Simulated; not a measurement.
# OAs2Sm4, r2SCAN: a self-consistent calculation at fixed positions

Program: an electronic-structure code (development build), plane waves with its own PAW datasets. The cell is a known structure type with other elements put in, at an estimated volume. It was generated, and needn't be a real material.

## Input

Lengths are in Å, energies in eV and positions fractional. Keys for the starting density, mixing and convergence are left out.

```yaml
crystal:
  lattice:
    - [0.0, 4.595989, 0.0]
    - [4.595989, 0.0, 0.0]
    - [2.297995, 2.297995, -7.764818]
  atoms:
    - { symbol: O, position: [0.5, 0.5, 0.0] }
    - { symbol: As, position: [0.1356, 0.1356, 0.7288] }
    - { symbol: As, position: [0.8644, 0.8644, 0.2712] }
    - { symbol: Sm, position: [0.3261, 0.3261, 0.3478] }
    - { symbol: Sm, position: [0.6739, 0.6739, 0.6522] }
    - { symbol: Sm, position: [0.5, 0.0, 0.0] }
    - { symbol: Sm, position: [0.0, 0.5, 0.0] }
kpoints:
  mp_grid: { grid: [4, 4, 3], shift: [0.5, 0.5, 0.0] }
magnetization:
  spin_polarized: false
scf:
  occupations: { method: gaussian, width: 0.2271 }
hamiltonian:
  pseudopotentials: { kind: paw }
  xc: r2scan
basis:
  ecutwfc: 500
```

## Result

- Free energy: -43320.3626 eV per cell, -6188.6232 eV per atom (its zero depends on the PAW datasets)
- Energy extrapolated to zero smearing: -43320.2427 eV per cell
- Valence electrons: 100
- k-points at the start of the run: 24 (the crystal's symmetry wasn't imposed)
- Spin: not polarised

Electrons near each atom are the smooth valence density's integral over a sphere (radii in Å: O 0.95, As 1.40, Sm 1.40). The spheres may overlap, only waves up to 11 Å⁻¹ are summed, and the values aren't ionic charges.

| Atom | Electrons |
|---|---|
| O 1 | 5.78 |
| As 2 | 14.19 |
| As 3 | 14.19 |
| Sm 4 | 13.70 |
| Sm 5 | 13.70 |
| Sm 6 | 13.94 |
| Sm 7 | 13.95 |

Long-wave Fourier components of the smooth valence density, as its integral over the cell times exp(-iG·r), in electrons:

| h k l | d, Å | Re | Im |
|---|---|---|---|
| 0 0 1 | 7.765 | 14.2 | 0.00 |
| 0 1 1 | 4.407 | 0.39 | 0.01 |
| 1 0 1 | 4.407 | 0.39 | -0.02 |
| 0 1 0 | 4.407 | 0.39 | 0.01 |
| 1 0 0 | 4.407 | 0.39 | -0.02 |
| 0 0 2 | 3.882 | -3.22 | 0.00 |
| 0 1 2 | 3.437 | -3.85 | -0.02 |
| 1 0 2 | 3.437 | -3.85 | 0.02 |
| 0 1 -1 | 3.437 | -3.85 | -0.02 |
| 1 0 -1 | 3.437 | -3.85 | 0.02 |
| 1 -1 0 | 3.250 | 26.1 | 0.06 |
| 1 1 1 | 3.250 | 26.0 | 0.00 |
| 1 1 2 | 2.998 | -25.6 | 0.00 |
| 1 -1 1 | 2.998 | -25.6 | -0.02 |

This state isn't known to be the ground state.
